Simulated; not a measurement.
# W2La6, PBE: a self-consistent calculation at fixed positions

Program: an electronic-structure code (development build), plane waves with its own PAW datasets. The cell is a known structure type with other elements put in, at an estimated volume. It was generated, and needn't be a real material.

## Input

Lengths are in Å, energies in eV and positions fractional. Keys for the starting density, mixing and convergence are left out.

```yaml
crystal:
  lattice:
    - [6.942856, 0.0, 0.0]
    - [-3.471428, 6.012694, 0.0]
    - [0.0, 0.0, 5.538497]
  atoms:
    - { symbol: W, position: [0.3333, 0.6667, 0.25] }
    - { symbol: W, position: [0.6666, 0.3333, 0.75] }
    - { symbol: La, position: [0.833, 0.666, 0.25] }
    - { symbol: La, position: [0.167, 0.833, 0.75] }
    - { symbol: La, position: [0.334, 0.167, 0.25] }
    - { symbol: La, position: [0.167, 0.334, 0.75] }
    - { symbol: La, position: [0.833, 0.167, 0.25] }
    - { symbol: La, position: [0.666, 0.833, 0.75] }
kpoints:
  mp_grid: { grid: [3, 3, 3], shift: [0.0, 0.0, 0.5] }
magnetization:
  spin_polarized: false
scf:
  occupations: { method: fermi_dirac }
  lower_state_search: "off"
hamiltonian:
  pseudopotentials: { kind: paw }
  xc: pbe
basis:
  ecutwfc: 420
```

## Result

- Free energy: -58265.3953 eV per cell, -7283.1744 eV per atom (its zero depends on the PAW datasets)
- Energy extrapolated to zero smearing: -58265.2321 eV per cell
- Valence electrons: 94
- k-points at the start of the run: 8
- Spin: not polarised

Electrons near each atom are the smooth valence density's integral over a sphere (radii in Å: W 1.40, La 1.40). The spheres may overlap, only waves up to 11 Å⁻¹ are summed, and the values aren't ionic charges.

| Atom | Electrons |
|---|---|
| W 1 | 12.10 |
| W 2 | 12.10 |
| La 3 | 8.37 |
| La 4 | 8.37 |
| La 5 | 8.37 |
| La 6 | 8.37 |
| La 7 | 8.37 |
| La 8 | 8.37 |

Long-wave Fourier components of the smooth valence density, as its integral over the cell times exp(-iG·r), in electrons:

| h k l | d, Å | Re | Im |
|---|---|---|---|
| 0 1 0 | 6.013 | -3.67 | 0.00 |
| 1 0 0 | 6.013 | -3.68 | 0.00 |
| 1 -1 0 | 6.013 | -3.68 | 0.00 |
| 0 1 1 | 4.074 | 6.18 | 0.00 |
| 0 1 -1 | 4.074 | -6.18 | 0.00 |
| 1 0 1 | 4.074 | -6.17 | -0.01 |
| 1 0 -1 | 4.074 | 6.17 | 0.01 |
| 1 -1 1 | 4.074 | 6.17 | 0.01 |
| 1 -1 -1 | 4.074 | -6.17 | -0.01 |
| 1 1 0 | 3.471 | 6.96 | 0.01 |
| 1 -2 0 | 3.471 | 6.96 | 0.01 |
| 2 -1 0 | 3.471 | 6.96 | 0.01 |
| 0 2 0 | 3.006 | -19.3 | 0.00 |
| 2 0 0 | 3.006 | -19.3 | 0.00 |

This state isn't known to be the ground state.
